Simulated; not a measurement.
# YCl2, a composed functional: a self-consistent calculation at fixed positions

Program: an electronic-structure code (development build), plane waves with its own PAW datasets. The system is an isolated atom, molecule or cluster in a periodic box.

## Input

Lengths are in Å, energies in eV and positions fractional. Keys for the starting density, mixing and convergence are left out.

```yaml
crystal:
  lattice:
    - [17.184401, 0.0, 0.0]
    - [0.0, 17.184401, 0.0]
    - [0.0, 0.0, 17.184401]
  atoms:
    - { symbol: "Y", position: [0.5, 0.5, 0.5] }
    - { symbol: Cl, position: [0.5, 0.5, 0.665545828] }
    - { symbol: Cl, position: [0.5, 0.5, 0.334454172] }
kpoints:
  mp_grid: { grid: [1, 1, 1], shift: [0.0, 0.0, 0.0] }
magnetization:
  spin_polarized: true
scf:
  occupations: { method: fermi_dirac }
hamiltonian:
  pseudopotentials: { kind: paw }
  xc:
    exchange: { pbe: { weight: 1.0, kappa: 1.214, mu: 0.2077 } }
    correlation: pbesol
basis:
  ecutwfc: 420
```

## Result

- Free energy: -6019.7384 eV per cell, -2006.5795 eV per atom (its zero depends on the PAW datasets)
- Energy extrapolated to zero smearing: -6019.7090 eV per cell
- Valence electrons: 25
- k-points at the start of the run: 1
- Spin: collinear
- Total spin moment of the cell: about -1.0 μB

Electrons near each atom are the smooth valence density's integral over a sphere (radii in Å: Y 1.40, Cl 1.28). The spheres may overlap, only waves up to 11 Å⁻¹ are summed, and the values aren't ionic charges. The spin moments are the program's own, from other spheres that don't overlap.

| Atom | Electrons | Spin moment, μB |
|---|---|---|
| Y 1 | 8.55 | -0.31 |
| Cl 2 | 6.12 | 0.01 |
| Cl 3 | 6.12 | 0.01 |

Long-wave Fourier components of the smooth valence density, as its integral over the cell times exp(-iG·r), in electrons:

| h k l | d, Å | Re | Im |
|---|---|---|---|
| 0 0 1 | 17.184 | -17.2 | 0.00 |
| 0 1 0 | 17.184 | -24.4 | 0.00 |
| 1 0 0 | 17.184 | -24.4 | 0.00 |
| 0 1 1 | 12.151 | 16.8 | 0.00 |
| 0 1 -1 | 12.151 | 16.8 | 0.00 |
| 1 0 1 | 12.151 | 16.8 | 0.00 |
| 1 0 -1 | 12.151 | 16.8 | 0.00 |
| 1 1 0 | 12.151 | 23.8 | 0.00 |
| 1 -1 0 | 12.151 | 23.8 | 0.00 |
| 1 1 1 | 9.921 | -16.4 | 0.00 |
| 1 1 -1 | 9.921 | -16.4 | 0.00 |
| 1 -1 1 | 9.921 | -16.4 | 0.00 |
| 1 -1 -1 | 9.921 | -16.4 | 0.00 |
| 0 0 2 | 8.592 | 2.55 | 0.00 |

This state isn't known to be the ground state.
